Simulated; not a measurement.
# KCl, PBE: a self-consistent calculation at fixed positions

Program: an electronic-structure code (development build), plane waves with its own PAW datasets. The cell is strained, with displaced atoms. It was generated, and needn't be a real material.

## Input

Lengths are in Å, energies in eV and positions fractional. Keys for the starting density, mixing and convergence are left out.

```yaml
crystal:
  lattice:
    - [-0.049866, 3.171679, 3.127809]
    - [3.1988, -0.072583, 3.150526]
    - [3.138787, 3.134383, -0.01257]
  atoms:
    - { symbol: K, position: [0.034959, 0.918061, 0.040962] }
    - { symbol: Cl, position: [0.541217, 0.452876, 0.555824] }
kpoints:
  mp_grid: { grid: [5, 5, 5], shift: [0.0, 0.0, 0.0] }
magnetization:
  spin_polarized: false
scf:
  occupations: { method: tetrahedron }
  lower_state_search: "off"
hamiltonian:
  pseudopotentials: { kind: paw }
  xc: pbe
basis:
  ecutwfc: 420
```

## Result

- Free energy: -2621.1964 eV per cell, -1310.5982 eV per atom (its zero depends on the PAW datasets)
- Valence electrons: 16
- k-points at the start of the run: 63
- Spin: not polarised

Electrons near each atom are the smooth valence density's integral over a sphere (radii in Å: K 1.40, Cl 1.28). The spheres may overlap, only waves up to 11 Å⁻¹ are summed, and the values aren't ionic charges.

| Atom | Electrons |
|---|---|
| K 1 | 7.83 |
| Cl 2 | 6.23 |

Long-wave Fourier components of the smooth valence density, as its integral over the cell times exp(-iG·r), in electrons:

| h k l | d, Å | Re | Im |
|---|---|---|---|
| 0 1 0 | 3.726 | 0.77 | 1.59 |
| 1 0 0 | 3.691 | 1.37 | -0.12 |
| 0 0 1 | 3.635 | 1.45 | 0.05 |
| 1 1 1 | 3.615 | 1.59 | 1.61 |
| 0 1 1 | 3.192 | 9.05 | 1.14 |
| 1 0 1 | 3.188 | 7.93 | -4.68 |
| 1 1 0 | 3.145 | 8.86 | 1.67 |
| 1 -1 0 | 2.296 | 4.52 | -3.58 |
| 0 1 -1 | 2.251 | 4.16 | 3.70 |
| 1 2 1 | 2.244 | 5.01 | 1.84 |
| 1 0 -1 | 2.237 | 5.49 | 0.31 |
| 2 1 1 | 2.227 | 5.09 | -1.68 |
| 1 1 2 | 2.218 | 4.93 | -1.94 |
| 1 -1 1 | 1.945 | 0.78 | -1.39 |

This state isn't known to be the ground state.
